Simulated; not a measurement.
# La2Co2O3Se2, r2SCAN +U: a self-consistent calculation at fixed positions

Program: an electronic-structure code (development build), plane waves with its own PAW datasets. The cell is a slab in vacuum. It was generated, and needn't be a real material.

## Input

Lengths are in Å, energies in eV and positions fractional. Keys for the starting density, mixing and convergence are left out.

```yaml
crystal:
  lattice:
    - [4.07586, 0.0, 0.0]
    - [0.002101, -4.083507, 0.0]
    - [0.0, 0.0, 24.26610035]
  atoms:
    - { symbol: La, position: [0.14477, 0.123598, 0.6497171] }
    - { symbol: La, position: [0.640327, 0.634332, 0.56479795] }
    - { symbol: Co, position: [0.619661, 0.131319, 0.42073972], spin: 3.0 }
    - { symbol: Co, position: [0.13431, 0.649522, 0.42492892], spin: 3.0 }
    - { symbol: O, position: [0.127287, 0.607426, 0.61833094] }
    - { symbol: O, position: [0.646979, 0.110573, 0.61404534] }
    - { symbol: O, position: [0.662505, 0.627493, 0.42506022] }
    - { symbol: Se, position: [0.116076, 0.150352, 0.3502829] }
    - { symbol: Se, position: [0.093863, 0.033363, 0.49569737] }
kpoints:
  mp_grid: { grid: [5, 5, 1], shift: [0.0, 0.0, 0.0] }
magnetization:
  spin_polarized: true
scf:
  occupations: { method: fermi_dirac }
hamiltonian:
  pseudopotentials: { kind: paw }
  xc: r2scan
  hubbard:
    projectors: all-electron-ortho-atomic
    sites: [{ species: Co, l: d, u_eff: 3.47 }]
efield:
  axis: 3
  dipole_correction: true
basis:
  ecutwfc: 500
```

## Result

- Free energy: -35459.9219 eV per cell, -3939.9913 eV per atom (its zero depends on the PAW datasets)
- Energy extrapolated to zero smearing: -35459.8806 eV per cell
- Valence electrons: 106
- k-points at the start of the run: 13
- Spin: collinear
- Total spin moment of the cell: about 4.9 μB

Electrons near each atom are the smooth valence density's integral over a sphere (radii in Å: La 1.40, Co 1.39, O 0.95, Se 1.40). The spheres may overlap, only waves up to 11 Å⁻¹ are summed, and the values aren't ionic charges. The spin moments are the program's own, from other spheres that don't overlap.

| Atom | Electrons | Spin moment, μB |
|---|---|---|
| La 1 | 8.59 | -0.03 |
| La 2 | 8.27 | 0.01 |
| Co 3 | 16.20 | 2.50 |
| Co 4 | 16.40 | 2.40 |
| O 5 | 5.84 | 0.00 |
| O 6 | 5.84 | 0.00 |
| O 7 | 5.72 | 0.14 |
| Se 8 | 14.90 | -0.14 |
| Se 9 | 15.25 | 0.03 |

Long-wave Fourier components of the smooth valence density, as its integral over the cell times exp(-iG·r), in electrons:

| h k l | d, Å | Re | Im |
|---|---|---|---|
| 0 0 1 | 24.266 | -85.6 | -10.8 |
| 0 0 2 | 12.133 | 38.2 | 19.0 |
| 0 0 3 | 8.089 | 6.99 | -22.5 |
| 0 0 4 | 6.066 | -28.5 | 21.4 |
| 0 0 5 | 4.853 | 25.6 | -17.6 |
| 0 1 0 | 4.083 | 18.0 | -8.08 |
| 1 0 0 | 4.076 | 17.0 | -11.9 |
| 0 0 6 | 4.044 | -12.4 | 12.2 |
| 0 1 1 | 4.027 | -18.6 | -0.85 |
| 0 1 -1 | 4.027 | -8.79 | 6.63 |
| 1 0 1 | 4.020 | -15.6 | 3.13 |
| 1 0 -1 | 4.020 | -8.72 | 11.5 |
| 0 1 2 | 3.870 | 10.2 | 12.5 |
| 0 1 -2 | 3.870 | -0.78 | 2.69 |

A later search on this cell and these settings reached a state 2.2 meV per atom lower, so the state above isn't the ground state.
